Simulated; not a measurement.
# Ta2Si2Cd, LDA: a self-consistent calculation at fixed positions

Program: an electronic-structure code (development build), plane waves with its own PAW datasets. The cell is a known structure type with other elements put in, then strained and with its atoms displaced. It was generated, and needn't be a real material.

## Input

Lengths are in Å, energies in eV and positions fractional. Keys for the starting density, mixing and convergence are left out.

```yaml
crystal:
  lattice:
    - [0.006223, 4.193428, -0.006142]
    - [4.198, 0.006223, -0.006566]
    - [2.11002, 2.107224, -5.058446]
  atoms:
    - { symbol: Ta, position: [0.711597, 0.226615, 0.530632] }
    - { symbol: Ta, position: [0.219204, 0.72845, 0.487728] }
    - { symbol: Si, position: [0.366161, 0.40217, 0.216732] }
    - { symbol: Si, position: [0.617683, 0.613436, 0.820844] }
    - { symbol: Cd, position: [0.015395, 0.029964, 0.927382] }
kpoints:
  mp_grid: { grid: [5, 5, 4], shift: [0.5, 0.0, 0.0] }
magnetization:
  spin_polarized: false
scf:
  occupations: { method: fermi_dirac }
  lower_state_search: "off"
hamiltonian:
  pseudopotentials: { kind: paw }
  xc: lda
basis:
  ecutwfc: 420
```

## Result

- Free energy: -28698.6643 eV per cell, -5739.7329 eV per atom (its zero depends on the PAW datasets)
- Energy extrapolated to zero smearing: -28698.6121 eV per cell
- Valence electrons: 54
- k-points at the start of the run: 51
- Spin: not polarised

Electrons near each atom are the smooth valence density's integral over a sphere (radii in Å: Ta 1.40, Si 1.40, Cd 1.40). The spheres may overlap, only waves up to 11 Å⁻¹ are summed, and the values aren't ionic charges.

| Atom | Electrons |
|---|---|
| Ta 1 | 11.38 |
| Ta 2 | 11.40 |
| Si 3 | 4.08 |
| Si 4 | 4.04 |
| Cd 5 | 18.83 |

Long-wave Fourier components of the smooth valence density, as its integral over the cell times exp(-iG·r), in electrons:

| h k l | d, Å | Re | Im |
|---|---|---|---|
| 0 0 1 | 5.052 | -2.82 | 8.48 |
| 0 1 1 | 3.881 | 14.0 | 4.86 |
| 1 0 1 | 3.877 | 9.17 | 5.39 |
| 0 1 0 | 3.872 | 12.3 | -2.75 |
| 1 0 0 | 3.869 | 12.3 | -1.74 |
| 1 1 1 | 2.971 | 3.07 | -1.90 |
| 1 -1 0 | 2.962 | 2.61 | 0.49 |
| 0 1 2 | 2.631 | 6.56 | 7.86 |
| 1 0 2 | 2.630 | 11.2 | 9.07 |
| 0 1 -1 | 2.623 | 8.71 | -7.66 |
| 1 0 -1 | 2.622 | 12.6 | -5.86 |
| 1 1 2 | 2.566 | 20.4 | 9.33 |
| 1 1 0 | 2.556 | 21.4 | 0.43 |
| 1 -1 -1 | 2.556 | 21.7 | -2.75 |

This state isn't known to be the ground state.
